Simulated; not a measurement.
# Se2Ho2, r2SCAN +U: a self-consistent calculation at fixed positions

Program: an electronic-structure code (development build), plane waves with its own PAW datasets. The cell matches entry 1538304 of the Crystallography Open Database, at 0.973 times its volume per atom.

## Input

Lengths are in Å, energies in eV and positions fractional. Keys for the starting density, mixing and convergence are left out.

```yaml
crystal:
  lattice:
    - [0.0, 2.80762081, 2.80762081]
    - [5.61524162, 0.0, 5.61524162]
    - [2.80762081, 2.80762081, 0.0]
  atoms:
    - { symbol: Se, position: [0.5, 0.25, 0.5] }
    - { symbol: Se, position: [0.5, 0.75, 0.5] }
    - { symbol: Ho, position: [0.0, 0.0, 0.0], spin: 4.0 }
    - { symbol: Ho, position: [0.0, 0.5, 0.0], spin: 4.0 }
kpoints:
  mp_grid: { grid: [6, 3, 6], shift: [0.0, 0.5, 0.0] }
magnetization:
  spin_polarized: true
scf:
  occupations: { method: fermi_dirac }
  lower_state_search: full
hamiltonian:
  pseudopotentials: { kind: paw }
  xc: r2scan
  hubbard:
    projectors: all-electron-ortho-atomic
    sites: [{ species: Ho, l: f, u_eff: 5.57 }]
basis:
  ecutwfc: 500
```

## Result

- Free energy: -33627.5961 eV per cell, -8406.8990 eV per atom (its zero depends on the PAW datasets)
- Energy extrapolated to zero smearing: -33627.5762 eV per cell
- Valence electrons: 74
- k-points at the start of the run: 56 (the crystal's symmetry wasn't imposed)
- Spin: collinear
- Total spin moment of the cell: about 1.1 μB

Electrons near each atom are the smooth valence density's integral over a sphere (radii in Å: Se 1.40, Ho 1.40). The spheres may overlap, only waves up to 11 Å⁻¹ are summed, and the values aren't ionic charges. The spin moments are the program's own, from other spheres that don't overlap.

| Atom | Electrons | Spin moment, μB |
|---|---|---|
| Se 1 | 15.34 | -0.01 |
| Se 2 | 15.34 | -0.01 |
| Ho 3 | 19.17 | -3.05 |
| Ho 4 | 18.85 | 4.07 |

Long-wave Fourier components of the smooth valence density, as its integral over the cell times exp(-iG·r), in electrons:

| h k l | d, Å | Re | Im |
|---|---|---|---|
| 0 1 0 | 6.484 | 0.14 | 0.00 |
| 0 1 1 | 3.386 | 0.31 | 0.00 |
| 1 1 0 | 3.386 | 0.31 | 0.00 |
| 1 1 1 | 3.386 | 0.31 | 0.00 |
| 0 0 1 | 3.242 | 5.49 | 0.00 |
| 0 2 0 | 3.242 | 5.49 | 0.00 |
| 1 0 0 | 3.242 | 5.49 | 0.00 |
| 1 2 1 | 3.242 | 5.49 | 0.00 |
| 0 2 1 | 2.808 | 46.8 | 0.00 |
| 1 0 1 | 2.808 | 46.8 | 0.00 |
| 1 2 0 | 2.808 | 46.8 | 0.00 |
| 0 1 -1 | 2.576 | 0.34 | 0.00 |
| 1 3 1 | 2.576 | 0.34 | 0.00 |
| 1 -1 0 | 2.576 | 0.34 | 0.00 |

This state isn't known to be the ground state. An open f shell has many self-consistent states, and a run often ends in a higher one.
